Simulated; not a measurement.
# HoZn, r2SCAN: a self-consistent calculation at fixed positions

Program: an electronic-structure code (development build), plane waves with its own PAW datasets. The system is an isolated atom, molecule or cluster in a periodic box.

## Input

Lengths are in Å, energies in eV and positions fractional. Keys for the starting density, mixing and convergence are left out.

```yaml
crystal:
  lattice:
    - [13.295977, 0.0, 0.0]
    - [0.0, 11.995299, 0.0]
    - [0.0, 0.0, 13.260859]
  atoms:
    - { symbol: Ho, position: [0.472298, 0.991324, 0.653925] }
    - { symbol: Zn, position: [0.647559, 0.904816, 0.767025] }
kpoints:
  mp_grid: { grid: [1, 1, 1], shift: [0.0, 0.0, 0.0] }
magnetization:
  spin_polarized: false
scf:
  occupations: { method: gaussian, width: 0.1874 }
hamiltonian:
  pseudopotentials: { kind: paw }
  xc: r2scan
basis:
  ecutwfc: 500
```

## Result

- Free energy: -14649.5760 eV per cell, -7324.7880 eV per atom (its zero depends on the PAW datasets)
- Energy extrapolated to zero smearing: -14649.4174 eV per cell
- Valence electrons: 33
- k-points at the start of the run: 1
- Spin: not polarised

Electrons near each atom are the smooth valence density's integral over a sphere (radii in Å: Ho 1.40, Zn 1.40). The spheres may overlap, only waves up to 11 Å⁻¹ are summed, and the values aren't ionic charges.

| Atom | Electrons |
|---|---|
| Ho 1 | 18.82 |
| Zn 2 | 10.91 |

Long-wave Fourier components of the smooth valence density, as its integral over the cell times exp(-iG·r), in electrons:

| h k l | d, Å | Re | Im |
|---|---|---|---|
| 1 0 0 | 13.296 | -27.0 | 5.82 |
| 0 0 1 | 13.261 | -10.3 | 28.4 |
| 0 1 0 | 11.995 | 29.8 | 7.66 |
| 1 0 1 | 9.389 | 4.00 | -19.8 |
| 1 0 -1 | 9.389 | 16.6 | 25.7 |
| 1 1 0 | 8.906 | -29.9 | -0.74 |
| 1 -1 0 | 8.906 | -19.9 | 9.01 |
| 0 1 1 | 8.896 | -17.3 | 25.5 |
| 0 1 -1 | 8.896 | -2.82 | -25.3 |
| 1 1 1 | 7.394 | 9.33 | -22.9 |
| 1 1 -1 | 7.394 | 9.43 | 28.6 |
| 1 -1 1 | 7.394 | 1.50 | -13.5 |
| 1 -1 -1 | 7.394 | 19.9 | 18.5 |
| 2 0 0 | 6.648 | 14.4 | -4.15 |

This state isn't known to be the ground state.
